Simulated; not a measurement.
# SbMn2Na3O6, PBE: a self-consistent calculation at fixed positions

Program: an electronic-structure code (development build), plane waves with its own PAW datasets. The cell is a known structure type with other elements put in, then strained and with its atoms displaced. It was generated, and needn't be a real material.

## Input

Lengths are in Å, energies in eV and positions fractional. Keys for the starting density, mixing and convergence are left out.

```yaml
crystal:
  lattice:
    - [2.76029, 4.61954, 0.02599]
    - [2.727889, -4.600817, -0.101937]
    - [1.911582, -0.0683, -5.60324]
  atoms:
    - { symbol: Sb, position: [0.05742, 0.029908, 0.953193] }
    - { symbol: Mn, position: [0.650891, 0.330944, 0.005278] }
    - { symbol: Mn, position: [0.319631, 0.651428, 0.026699] }
    - { symbol: Na, position: [0.435225, 0.476081, 0.479658] }
    - { symbol: Na, position: [0.821778, 0.175762, 0.4804] }
    - { symbol: Na, position: [0.139816, 0.847473, 0.474103] }
    - { symbol: O, position: [0.627933, 0.970872, 0.212745] }
    - { symbol: O, position: [0.982171, 0.346846, 0.821382] }
    - { symbol: O, position: [0.398549, 0.0566, 0.793245] }
    - { symbol: O, position: [0.97521, 0.629065, 0.238998] }
    - { symbol: O, position: [0.719614, 0.730936, 0.764451] }
    - { symbol: O, position: [0.235664, 0.252002, 0.244893] }
kpoints:
  mp_grid: { grid: [4, 4, 3], shift: [0.5, 0.5, 0.5] }
magnetization:
  spin_polarized: false
scf:
  occupations: { method: fermi_dirac }
  lower_state_search: "off"
hamiltonian:
  pseudopotentials: { kind: paw }
  xc: pbe
basis:
  ecutwfc: 420
```

## Result

- Free energy: -22143.2925 eV per cell, -1845.2744 eV per atom (its zero depends on the PAW datasets)
- Energy extrapolated to zero smearing: -22143.1015 eV per cell
- Valence electrons: 108
- k-points at the start of the run: 24
- Spin: not polarised

Electrons near each atom are the smooth valence density's integral over a sphere (radii in Å: Sb 1.40, Mn 1.40, Na 1.40, O 0.95). The spheres may overlap, only waves up to 11 Å⁻¹ are summed, and the values aren't ionic charges.

| Atom | Electrons |
|---|---|
| Sb 1 | 13.54 |
| Mn 2 | 14.68 |
| Mn 3 | 14.46 |
| Na 4 | 8.50 |
| Na 5 | 8.60 |
| Na 6 | 8.73 |
| O 7 | 5.58 |
| O 8 | 5.71 |
| O 9 | 5.74 |
| O 10 | 5.62 |
| O 11 | 5.55 |
| O 12 | 5.65 |

Long-wave Fourier components of the smooth valence density, as its integral over the cell times exp(-iG·r), in electrons:

| h k l | d, Å | Re | Im |
|---|---|---|---|
| 0 0 1 | 5.575 | 20.5 | -3.12 |
| 1 -1 0 | 4.609 | -1.26 | -1.17 |
| 1 0 0 | 4.539 | 1.34 | -5.06 |
| 0 1 0 | 4.479 | 0.95 | -5.90 |
| 0 1 1 | 4.166 | -0.20 | 1.65 |
| 1 0 1 | 4.136 | -7.32 | -0.81 |
| 1 -1 -1 | 3.601 | -6.34 | -5.35 |
| 1 -1 1 | 3.505 | -1.62 | 2.21 |
| 1 0 -1 | 3.116 | 0.83 | -2.61 |
| 0 1 -1 | 3.065 | -3.69 | -5.74 |
| 0 0 2 | 2.787 | 21.7 | 9.51 |
| 0 1 2 | 2.776 | 0.72 | 1.56 |
| 1 0 2 | 2.745 | -1.74 | 2.89 |
| 1 1 1 | 2.720 | 16.6 | -7.66 |

This state isn't known to be the ground state.
